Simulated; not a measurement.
# TlSe2Ir2, PBE with spin-orbit coupling: a self-consistent calculation at fixed positions

Program: an electronic-structure code (development build), plane waves with its own PAW datasets. The cell is a known structure type with other elements put in, at an estimated volume. It was generated, and needn't be a real material.

## Input

Lengths are in Å, energies in eV and positions fractional. Keys for the starting density, mixing and convergence are left out.

```yaml
crystal:
  lattice:
    - [0.0, 3.857977, 0.0]
    - [3.857977, 0.0, 0.0]
    - [1.928989, 1.928989, -6.766665]
  atoms:
    - { symbol: Tl, position: [0.0, 0.0, 0.0] }
    - { symbol: Se, position: [0.3537, 0.3537, 0.2926] }
    - { symbol: Se, position: [0.6463, 0.6463, 0.7074] }
    - { symbol: Ir, position: [0.75, 0.25, 0.5] }
    - { symbol: Ir, position: [0.25, 0.75, 0.5] }
kpoints:
  mp_grid: { grid: [5, 5, 3], shift: [0.5, 0.5, 0.5] }
magnetization:
  noncollinear: true
  spin_orbit: true
scf:
  occupations: { method: fermi_dirac }
hamiltonian:
  pseudopotentials: { kind: paw_fr }
  xc: pbe
basis:
  ecutwfc: 420
```

## Result

- Free energy: -46351.4529 eV per cell, -9270.2906 eV per atom (its zero depends on the PAW datasets)
- Energy extrapolated to zero smearing: -46351.3866 eV per cell
- Valence electrons: 79
- k-points at the start of the run: 24
- Spin: spinor wavefunctions, with every site's spin moment under 0.01 μB

Electrons near each atom are the smooth valence density's integral over a sphere (radii in Å: Tl 1.40, Se 1.40, Ir 1.40). The spheres may overlap, only waves up to 11 Å⁻¹ are summed, and the values aren't ionic charges.

| Atom | Electrons |
|---|---|
| Tl 1 | 11.17 |
| Se 2 | 15.59 |
| Se 3 | 15.59 |
| Ir 4 | 16.42 |
| Ir 5 | 16.42 |

Long-wave Fourier components of the smooth valence density, as its integral over the cell times exp(-iG·r), in electrons:

| h k l | d, Å | Re | Im |
|---|---|---|---|
| 0 0 1 | 6.767 | -26.8 | 0.00 |
| 0 1 0 | 3.710 | -6.40 | 0.00 |
| 0 1 1 | 3.710 | -6.40 | 0.00 |
| 1 0 0 | 3.710 | -6.40 | 0.00 |
| 1 0 1 | 3.710 | -6.40 | 0.00 |
| 0 0 2 | 3.383 | 9.90 | 0.00 |
| 0 1 -1 | 2.932 | 26.4 | 0.00 |
| 1 0 -1 | 2.932 | 26.4 | 0.00 |
| 0 1 2 | 2.932 | 26.4 | 0.00 |
| 1 0 2 | 2.932 | 26.4 | 0.00 |
| 1 1 1 | 2.728 | 8.48 | 0.00 |
| 1 -1 0 | 2.728 | 8.48 | 0.00 |
| 1 1 0 | 2.530 | 17.0 | 0.00 |
| 1 1 2 | 2.530 | 17.0 | 0.00 |

This state isn't known to be the ground state.
